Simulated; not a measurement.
# Ge4Ni2Sc2, r2SCAN: a self-consistent calculation at fixed positions

Program: an electronic-structure code (development build), plane waves with its own PAW datasets. The cell is a known structure type with other elements put in, then strained and with its atoms displaced. It was generated, and needn't be a real material.

## Input

Lengths are in Å, energies in eV and positions fractional. Keys for the starting density, mixing and convergence are left out.

```yaml
crystal:
  lattice:
    - [3.946696, 0.008729, -0.055423]
    - [1.963022, -4.506659, -0.076449]
    - [0.088784, -0.065993, -6.346757]
  atoms:
    - { symbol: Ge, position: [0.359937, 0.282375, 0.076521] }
    - { symbol: Ge, position: [0.665247, 0.699198, 0.547498] }
    - { symbol: Ge, position: [0.6028, 0.697241, 0.935385] }
    - { symbol: Ge, position: [0.33712, 0.267724, 0.463775] }
    - { symbol: Ni, position: [0.217337, 0.595998, 0.760695] }
    - { symbol: Ni, position: [0.83055, 0.363778, 0.233132] }
    - { symbol: Sc, position: [0.907126, 0.19913, 0.768825] }
    - { symbol: Sc, position: [0.02654, 0.797437, 0.218046] }
kpoints:
  mp_grid: { grid: [5, 4, 3], shift: [0.0, 0.0, 0.5] }
magnetization:
  spin_polarized: false
scf:
  occupations: { method: cold, width: 0.0806 }
  lower_state_search: "off"
hamiltonian:
  pseudopotentials: { kind: paw }
  xc: r2scan
basis:
  ecutwfc: 500
```

## Result

- Free energy: -33184.7815 eV per cell, -4148.0977 eV per atom (its zero depends on the PAW datasets)
- Energy extrapolated to zero smearing: -33184.7804 eV per cell
- Valence electrons: 114
- k-points at the start of the run: 31
- Spin: not polarised

Electrons near each atom are the smooth valence density's integral over a sphere (radii in Å: Ge 1.40, Ni 1.38, Sc 1.40). The spheres may overlap, only waves up to 11 Å⁻¹ are summed, and the values aren't ionic charges.

| Atom | Electrons |
|---|---|
| Ge 1 | 13.65 |
| Ge 2 | 13.38 |
| Ge 3 | 13.67 |
| Ge 4 | 13.36 |
| Ni 5 | 18.41 |
| Ni 6 | 18.36 |
| Sc 7 | 9.88 |
| Sc 8 | 9.92 |

Long-wave Fourier components of the smooth valence density, as its integral over the cell times exp(-iG·r), in electrons:

| h k l | d, Å | Re | Im |
|---|---|---|---|
| 0 0 1 | 6.344 | 4.38 | 0.19 |
| 0 1 0 | 4.510 | -29.4 | -3.83 |
| 0 1 1 | 3.713 | -21.9 | -2.86 |
| 0 1 -1 | 3.639 | 18.0 | 4.08 |
| 1 0 0 | 3.621 | -2.72 | -0.41 |
| 1 1 0 | 3.608 | -5.64 | -1.58 |
| 1 1 1 | 3.184 | 2.59 | 4.11 |
| 0 0 2 | 3.172 | -10.3 | -4.33 |
| 1 0 1 | 3.169 | 10.7 | -6.02 |
| 1 0 -1 | 3.122 | -11.0 | 4.73 |
| 1 1 -1 | 3.091 | 12.9 | -4.82 |
| 0 1 2 | 2.621 | 4.89 | 3.00 |
| 0 1 -2 | 2.569 | 13.5 | 1.69 |
| 1 1 2 | 2.424 | -26.2 | -0.98 |

This state isn't known to be the ground state.
